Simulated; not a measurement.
# Lu4Ba3O9, r2SCAN: a self-consistent calculation at fixed positions

Program: an electronic-structure code (development build), plane waves with its own PAW datasets. The cell matches entry 2002320 of the Crystallography Open Database, at 0.984 times its volume per atom.

## Input

Lengths are in Å, energies in eV and positions fractional. Keys for the starting density, mixing and convergence are left out.

```yaml
crystal:
  lattice:
    - [2.99829, 5.193188, 0.0]
    - [-2.99829, 5.193188, 0.0]
    - [0.0, -3.462126, 8.205272]
  atoms:
    - { symbol: Lu, position: [0.4373, 0.4373, 0.3119] }
    - { symbol: Ba, position: [0.0, 0.0, 0.0] }
    - { symbol: Lu, position: [0.868, 0.868, 0.604] }
    - { symbol: Ba, position: [0.1747, 0.1747, 0.5241] }
    - { symbol: Lu, position: [0.7331, 0.7331, 0.1993] }
    - { symbol: Lu, position: [0.3178, 0.3178, 0.9534] }
    - { symbol: Ba, position: [0.5868, 0.5868, 0.7604] }
    - { symbol: O, position: [0.146, 0.032, 0.771] }
    - { symbol: O, position: [0.593, 0.146, 0.771] }
    - { symbol: O, position: [0.032, 0.593, 0.771] }
    - { symbol: O, position: [0.112, 0.592, 0.417] }
    - { symbol: O, position: [0.713, 0.112, 0.417] }
    - { symbol: O, position: [0.592, 0.713, 0.417] }
    - { symbol: O, position: [0.056, 0.476, 0.108] }
    - { symbol: O, position: [0.576, 0.056, 0.108] }
    - { symbol: O, position: [0.476, 0.576, 0.108] }
kpoints:
  mp_grid: { grid: [4, 4, 3], shift: [0.0, 0.0, 0.0] }
magnetization:
  spin_polarized: false
scf:
  occupations: { method: fermi_dirac }
  lower_state_search: "off"
hamiltonian:
  pseudopotentials: { kind: paw }
  xc: r2scan
basis:
  ecutwfc: 500
```

## Result

- Free energy: -82015.6955 eV per cell, -5125.9810 eV per atom (its zero depends on the PAW datasets)
- Energy extrapolated to zero smearing: -82015.6955 eV per cell
- Valence electrons: 184
- k-points at the start of the run: 26
- Spin: not polarised

Electrons near each atom are the smooth valence density's integral over a sphere (radii in Å: Lu 1.40, Ba 1.40, O 0.95). The spheres may overlap, only waves up to 11 Å⁻¹ are summed, and the values aren't ionic charges.

| Atom | Electrons |
|---|---|
| Lu 1 | 23.34 |
| Ba 2 | 7.45 |
| Lu 3 | 23.18 |
| Ba 4 | 7.41 |
| Lu 5 | 23.54 |
| Lu 6 | 23.38 |
| Ba 7 | 7.38 |
| O 8 | 5.73 |
| O 9 | 5.73 |
| O 10 | 5.73 |
| O 11 | 5.74 |
| O 12 | 5.74 |
| O 13 | 5.74 |
| O 14 | 5.82 |
| O 15 | 5.82 |
| O 16 | 5.82 |

Long-wave Fourier components of the smooth valence density, as its integral over the cell times exp(-iG·r), in electrons:

| h k l | d, Å | Re | Im |
|---|---|---|---|
| 0 0 1 | 8.205 | 3.64 | -15.6 |
| 1 1 -1 | 5.081 | -15.2 | -9.11 |
| 0 1 0 | 5.081 | -15.2 | 9.11 |
| 1 0 0 | 5.081 | -15.2 | 9.11 |
| 0 1 -1 | 4.785 | -22.8 | -49.7 |
| 1 0 -1 | 4.785 | -22.8 | -49.7 |
| 1 1 0 | 4.785 | -22.8 | 49.7 |
| 0 0 2 | 4.103 | -7.16 | -4.55 |
| 1 1 -2 | 3.969 | -0.90 | -9.04 |
| 0 1 1 | 3.969 | -0.90 | 9.04 |
| 1 0 1 | 3.969 | -0.90 | 9.04 |
| 0 1 -2 | 3.573 | -18.4 | 1.94 |
| 1 0 -2 | 3.573 | -18.4 | 1.94 |
| 1 1 1 | 3.573 | -18.4 | -1.94 |

This state isn't known to be the ground state.
